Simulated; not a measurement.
# Ce2V2O8, a composed functional: a self-consistent calculation at fixed positions

Program: an electronic-structure code (development build), plane waves with its own PAW datasets. The cell is a known structure type with other elements put in, at an estimated volume. It was generated, and needn't be a real material.

## Input

Lengths are in Å, energies in eV and positions fractional. Keys for the starting density, mixing and convergence are left out.

```yaml
crystal:
  lattice:
    - [0.0, 5.12492393, 0.0]
    - [5.12492393, 0.0, 0.0]
    - [2.56246146, 2.56246146, -5.70727799]
  atoms:
    - { symbol: Ce, position: [0.875, 0.625, 0.75] }
    - { symbol: Ce, position: [0.125, 0.375, 0.25] }
    - { symbol: V, position: [0.375, 0.125, 0.75] }
    - { symbol: V, position: [0.625, 0.875, 0.25] }
    - { symbol: O, position: [0.7104, 0.3514, 0.5892] }
    - { symbol: O, position: [0.8514, 0.7004, 0.0892] }
    - { symbol: O, position: [0.2004, 0.0594, 0.5892] }
    - { symbol: O, position: [0.5594, 0.2104, 0.0892] }
    - { symbol: O, position: [0.2896, 0.6486, 0.4108] }
    - { symbol: O, position: [0.1486, 0.2996, 0.9108] }
    - { symbol: O, position: [0.7996, 0.9406, 0.4108] }
    - { symbol: O, position: [0.4406, 0.7896, 0.9108] }
kpoints:
  mp_grid: { grid: [4, 4, 3], shift: [0.0, 0.0, 0.0] }
magnetization:
  spin_polarized: false
scf:
  occupations: { method: gaussian, width: 0.2301 }
  lower_state_search: "off"
hamiltonian:
  pseudopotentials: { kind: paw }
  xc:
    exchange: { pbe: { weight: 1.0, kappa: 1.143, mu: 0.1566 } }
    correlation: pbesol
basis:
  ecutwfc: 420
```

## Result

- Free energy: -23372.7802 eV per cell, -1947.7317 eV per atom (its zero depends on the PAW datasets)
- Energy extrapolated to zero smearing: -23372.5531 eV per cell
- Valence electrons: 98
- k-points at the start of the run: 26
- Spin: not polarised

Electrons near each atom are the smooth valence density's integral over a sphere (radii in Å: Ce 1.40, V 1.40, O 0.95). The spheres may overlap, only waves up to 11 Å⁻¹ are summed, and the values aren't ionic charges.

| Atom | Electrons |
|---|---|
| Ce 1 | 9.35 |
| Ce 2 | 9.35 |
| V 3 | 14.14 |
| V 4 | 14.14 |
| O 5 | 5.72 |
| O 6 | 5.72 |
| O 7 | 5.72 |
| O 8 | 5.72 |
| O 9 | 5.72 |
| O 10 | 5.72 |
| O 11 | 5.72 |
| O 12 | 5.72 |

Long-wave Fourier components of the smooth valence density, as its integral over the cell times exp(-iG·r), in electrons:

| h k l | d, Å | Re | Im |
|---|---|---|---|
| 0 1 1 | 4.675 | 6.72 | 0.00 |
| 1 0 1 | 4.675 | 6.72 | 0.00 |
| 0 1 0 | 4.675 | 6.72 | 0.00 |
| 1 0 0 | 4.675 | -6.72 | 0.00 |
| 1 1 2 | 3.059 | 25.6 | 0.00 |
| 1 1 0 | 3.059 | -25.6 | 0.00 |
| 1 -1 1 | 3.059 | 25.6 | 0.00 |
| 1 -1 -1 | 3.059 | -25.6 | 0.00 |
| 0 1 2 | 3.055 | -13.6 | 0.00 |
| 1 0 2 | 3.055 | 13.6 | 0.00 |
| 0 1 -1 | 3.055 | -13.6 | 0.00 |
| 1 0 -1 | 3.055 | -13.6 | 0.00 |
| 0 0 2 | 2.854 | -9.11 | 0.00 |
| 0 2 1 | 2.562 | 1.17 | 0.00 |

This state isn't known to be the ground state.
